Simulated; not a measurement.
# CH4, LDA: a self-consistent calculation at fixed positions

Program: an electronic-structure code (development build), plane waves with its own PAW datasets. The system is an isolated atom, molecule or cluster in a periodic box.

## Input

Lengths are in Å, energies in eV and positions fractional. Keys for the starting density, mixing and convergence are left out.

```yaml
crystal:
  lattice:
    - [9.595678, 0.0, 0.0]
    - [0.0, 9.435358, 0.0]
    - [0.0, 0.0, 9.469725]
  atoms:
    - { symbol: C, position: [0.5267753, 0.521004415, 0.475594863] }
    - { symbol: H, position: [0.529982474, 0.496525651, 0.584802653] }
    - { symbol: H, position: [0.53829491, 0.416709627, 0.415197347] }
    - { symbol: H, position: [0.590252554, 0.583290373, 0.438693828] }
    - { symbol: H, position: [0.409747446, 0.546629894, 0.453765345] }
kpoints:
  mp_grid: { grid: [1, 1, 1], shift: [0.0, 0.0, 0.0] }
magnetization:
  spin_polarized: false
scf:
  occupations: { method: fermi_dirac }
  lower_state_search: "off"
hamiltonian:
  pseudopotentials: { kind: paw }
  xc: lda
basis:
  ecutwfc: 420
```

## Result

- Free energy: -305.2367 eV per cell, -61.0473 eV per atom (its zero depends on the PAW datasets)
- Energy extrapolated to zero smearing: -305.2367 eV per cell
- Valence electrons: 8
- k-points at the start of the run: 1
- Spin: not polarised

Electrons near each atom are the smooth valence density's integral over a sphere (radii in Å: C 1.06, H 0.66). The spheres may overlap, only waves up to 11 Å⁻¹ are summed, and the values aren't ionic charges.

| Atom | Electrons |
|---|---|
| C 1 | 4.69 |
| H 2 | 0.89 |
| H 3 | 0.80 |
| H 4 | 1.11 |
| H 5 | 0.77 |

Long-wave Fourier components of the smooth valence density, as its integral over the cell times exp(-iG·r), in electrons:

| h k l | d, Å | Re | Im |
|---|---|---|---|
| 1 0 0 | 9.596 | -7.24 | 1.05 |
| 0 0 1 | 9.470 | -7.21 | -1.21 |
| 0 1 0 | 9.435 | -7.28 | 0.76 |
| 1 0 1 | 6.740 | 6.69 | 0.13 |
| 1 0 -1 | 6.740 | 6.38 | -1.98 |
| 1 1 0 | 6.728 | 6.55 | -1.56 |
| 1 -1 0 | 6.728 | 6.67 | -0.29 |
| 0 1 1 | 6.684 | 6.67 | 0.30 |
| 0 1 -1 | 6.684 | 6.48 | -1.77 |
| 1 1 1 | 5.484 | -6.10 | 0.54 |
| 1 1 -1 | 5.484 | -5.73 | 2.34 |
| 1 -1 1 | 5.484 | -6.09 | -0.71 |
| 1 -1 -1 | 5.484 | -5.98 | 1.12 |
| 2 0 0 | 4.798 | 5.36 | -1.77 |

This state isn't known to be the ground state.
